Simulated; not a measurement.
# Rh2I6Pb, RPBE: a self-consistent calculation at fixed positions

Program: an electronic-structure code (development build), plane waves with its own PAW datasets. The cell is a known structure type with other elements put in, at an estimated volume. It was generated, and needn't be a real material.

## Input

Lengths are in Å, energies in eV and positions fractional. Keys for the starting density, mixing and convergence are left out.

```yaml
crystal:
  lattice:
    - [3.48555631, 6.03715718, 0.0]
    - [-3.48555631, 6.03715718, 0.0]
    - [0.0, 0.0, 7.07242839]
  atoms:
    - { symbol: Rh, position: [0.6667, 0.6666, 0.5] }
    - { symbol: I, position: [0.38, 0.62, 0.29] }
    - { symbol: I, position: [0.0, 0.38, 0.29] }
    - { symbol: I, position: [0.62, 0.0, 0.29] }
    - { symbol: I, position: [0.0, 0.62, 0.71] }
    - { symbol: I, position: [0.62, 0.38, 0.71] }
    - { symbol: I, position: [0.38, 0.0, 0.71] }
    - { symbol: Pb, position: [0.0, 0.0, 0.0] }
    - { symbol: Rh, position: [0.3333, 0.3334, 0.5] }
kpoints:
  mp_grid: { grid: [3, 3, 3], shift: [0.0, 0.0, 0.5] }
magnetization:
  spin_polarized: false
scf:
  occupations: { method: fermi_dirac }
  lower_state_search: "off"
hamiltonian:
  pseudopotentials: { kind: paw }
  xc: rpbe
basis:
  ecutwfc: 420
```

## Result

- Free energy: -69875.7807 eV per cell, -7763.9756 eV per atom (its zero depends on the PAW datasets)
- Energy extrapolated to zero smearing: -69875.6797 eV per cell
- Valence electrons: 150
- k-points at the start of the run: 10
- Spin: not polarised

Electrons near each atom are the smooth valence density's integral over a sphere (radii in Å: Rh 1.40, I 1.40, Pb 1.40). The spheres may overlap, only waves up to 11 Å⁻¹ are summed, and the values aren't ionic charges.

| Atom | Electrons |
|---|---|
| Rh 1 | 16.41 |
| I 2 | 15.15 |
| I 3 | 15.15 |
| I 4 | 15.15 |
| I 5 | 15.15 |
| I 6 | 15.15 |
| I 7 | 15.15 |
| Pb 8 | 11.82 |
| Rh 9 | 16.41 |

Long-wave Fourier components of the smooth valence density, as its integral over the cell times exp(-iG·r), in electrons:

| h k l | d, Å | Re | Im |
|---|---|---|---|
| 0 0 1 | 7.072 | -41.6 | 0.00 |
| 0 1 0 | 6.037 | -16.8 | 0.00 |
| 1 0 0 | 6.037 | -16.8 | 0.00 |
| 1 1 0 | 6.037 | -16.8 | 0.00 |
| 0 1 1 | 4.592 | 26.9 | 0.00 |
| 0 1 -1 | 4.592 | 26.9 | 0.00 |
| 1 0 1 | 4.592 | 26.9 | 0.00 |
| 1 0 -1 | 4.592 | 26.9 | 0.00 |
| 1 1 1 | 4.592 | 26.9 | 0.00 |
| 1 1 -1 | 4.592 | 26.9 | 0.00 |
| 0 0 2 | 3.536 | -27.4 | 0.00 |
| 1 -1 0 | 3.486 | 0.74 | 0.00 |
| 1 2 0 | 3.486 | 0.74 | 0.00 |
| 2 1 0 | 3.486 | 0.74 | 0.00 |

This state isn't known to be the ground state.
